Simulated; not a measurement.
# Ca2Ti2N4, a composed functional: a self-consistent calculation at fixed positions

Program: an electronic-structure code (development build), plane waves with its own PAW datasets. The cell is strained, with displaced atoms. It was generated, and needn't be a real material.

## Input

Lengths are in Å, energies in eV and positions fractional. Keys for the starting density, mixing and convergence are left out.

```yaml
crystal:
  lattice:
    - [4.047925, -0.010082, -0.057993]
    - [-0.009255, 3.670568, 0.006816]
    - [-0.111124, 0.014228, 7.532848]
  atoms:
    - { symbol: Ca, position: [0.061275, 0.011278, 0.857535] }
    - { symbol: Ca, position: [0.580754, 0.505045, 0.147303] }
    - { symbol: Ti, position: [0.080514, 0.967628, 0.41716] }
    - { symbol: Ti, position: [0.586003, 0.484166, 0.589709] }
    - { symbol: "N", position: [0.596335, 0.002634, 0.487948] }
    - { symbol: "N", position: [0.054729, 0.504219, 0.511548] }
    - { symbol: "N", position: [0.129116, 0.993881, 0.168298] }
    - { symbol: "N", position: [0.610945, 0.523714, 0.836248] }
kpoints:
  mp_grid: { grid: [3, 3, 2], shift: [0, 0, 0] }
magnetization:
  spin_polarized: false
scf:
  occupations: { method: fermi_dirac }
hamiltonian:
  pseudopotentials: { kind: paw }
  xc:
    exchange: hjs_pbesol
    correlation: pbesol
    exx: { coeff: 0.32, omega: 0.208 }
basis:
  ecutwfc: 420
```

## Result

The hybrid ran on the mesh above. Its free energy and density were then corrected to a 5×5×3 mesh, by adding the change that a PBEsol run showed between the two meshes.

- Free energy: -10106.0999 eV per cell, -1263.2625 eV per atom (its zero depends on the PAW datasets)
- Valence electrons: 64
- k-points at the start of the run: 10
- Spin: not polarised

Electrons near each atom are the smooth valence density's integral over a sphere (radii in Å: Ca 1.40, Ti 1.40, N 1.02). The spheres may overlap, only waves up to 11 Å⁻¹ are summed, and the values aren't ionic charges.

| Atom | Electrons |
|---|---|
| Ca 1 | 8.45 |
| Ca 2 | 8.45 |
| Ti 3 | 11.90 |
| Ti 4 | 11.86 |
| N 5 | 5.04 |
| N 6 | 5.07 |
| N 7 | 4.83 |
| N 8 | 4.85 |

Long-wave Fourier components of the smooth valence density, as its integral over the cell times exp(-iG·r), in electrons:

| h k l | d, Å | Re | Im |
|---|---|---|---|
| 0 0 1 | 7.530 | -12.3 | 0.14 |
| 1 0 0 | 4.047 | 0.69 | 1.66 |
| 0 0 2 | 3.765 | 8.49 | -0.10 |
| 0 1 0 | 3.671 | -0.10 | 1.42 |
| 1 0 -1 | 3.608 | 3.80 | 2.00 |
| 1 0 1 | 3.522 | -5.00 | -3.52 |
| 0 1 1 | 3.304 | 1.28 | -6.01 |
| 0 1 -1 | 3.295 | -1.28 | 4.93 |
| 1 0 -2 | 2.797 | -4.90 | -14.0 |
| 1 -1 0 | 2.725 | 18.9 | -13.6 |
| 1 0 2 | 2.717 | 7.00 | 14.7 |
| 1 1 0 | 2.712 | 20.1 | -11.3 |
| 0 1 2 | 2.633 | -0.87 | 16.7 |
| 0 1 -2 | 2.623 | 2.01 | -16.3 |

This state isn't known to be the ground state.
